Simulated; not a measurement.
# In2O4H2, a composed functional: a self-consistent calculation at fixed positions

Program: an electronic-structure code (development build), plane waves with its own PAW datasets. The cell is a known structure type with other elements put in, at an estimated volume. It was generated, and needn't be a real material.

## Input

Lengths are in Å, energies in eV and positions fractional. Keys for the starting density, mixing and convergence are left out.

```yaml
crystal:
  lattice:
    - [5.185299, 0.0, 0.0]
    - [0.0, 4.648005, 0.0]
    - [0.0, 0.0, 3.116183]
  atoms:
    - { symbol: In, position: [0.0, 0.2749, 0.0] }
    - { symbol: In, position: [0.5, 0.7251, 0.5] }
    - { symbol: O, position: [0.344, 0.4987, 0.0] }
    - { symbol: O, position: [0.844, 0.5013, 0.5] }
    - { symbol: O, position: [0.647, 0.9992, 0.0] }
    - { symbol: O, position: [0.147, 0.0008, 0.5] }
    - { symbol: H, position: [0.5166, 0.1998, 0.0] }
    - { symbol: H, position: [0.0166, 0.8002, 0.5] }
kpoints:
  mp_grid: { grid: [2, 3, 4], shift: [0, 0, 0] }
magnetization:
  spin_polarized: false
scf:
  occupations: { method: fermi_dirac }
hamiltonian:
  pseudopotentials: { kind: paw }
  xc:
    exchange: pbe
    correlation: pbe
    exx: { coeff: 0.253, omega: 0.127 }
basis:
  ecutwfc: 420
```

## Result

The hybrid ran on the mesh above. Its free energy and density were then corrected to a 4×4×6 mesh, by adding the change that a PBE run showed between the two meshes.

- Free energy: -13504.4906 eV per cell, -1688.0613 eV per atom (its zero depends on the PAW datasets)
- Valence electrons: 52
- k-points at the start of the run: 12
- Spin: not polarised

Electrons near each atom are the smooth valence density's integral over a sphere (radii in Å: In 1.40, O 0.95, H 0.66). The spheres may overlap, only waves up to 11 Å⁻¹ are summed, and the values aren't ionic charges.

| Atom | Electrons |
|---|---|
| In 1 | 11.89 |
| In 2 | 11.89 |
| O 3 | 5.82 |
| O 4 | 5.82 |
| O 5 | 5.82 |
| O 6 | 5.82 |
| H 7 | 0.71 |
| H 8 | 0.71 |

Long-wave Fourier components of the smooth valence density, as its integral over the cell times exp(-iG·r), in electrons:

| h k l | d, Å | Re | Im |
|---|---|---|---|
| 0 1 0 | 4.648 | -2.73 | 0.00 |
| 1 1 0 | 3.461 | 0.05 | -15.5 |
| 1 -1 0 | 3.461 | -0.05 | 15.5 |
| 1 0 1 | 2.671 | 3.02 | -0.28 |
| 1 0 -1 | 2.671 | 3.02 | -0.28 |
| 2 0 0 | 2.593 | 8.75 | -0.43 |
| 0 1 1 | 2.588 | 0.00 | -13.9 |
| 0 1 -1 | 2.588 | 0.00 | -13.9 |
| 0 2 0 | 2.324 | 2.91 | 0.00 |
| 1 1 1 | 2.316 | -2.37 | 12.0 |
| 1 1 -1 | 2.316 | -2.37 | 12.0 |
| 1 -1 1 | 2.316 | -2.37 | 12.0 |
| 1 -1 -1 | 2.316 | -2.37 | 12.0 |
| 2 1 0 | 2.264 | -0.79 | -13.6 |

This state isn't known to be the ground state.
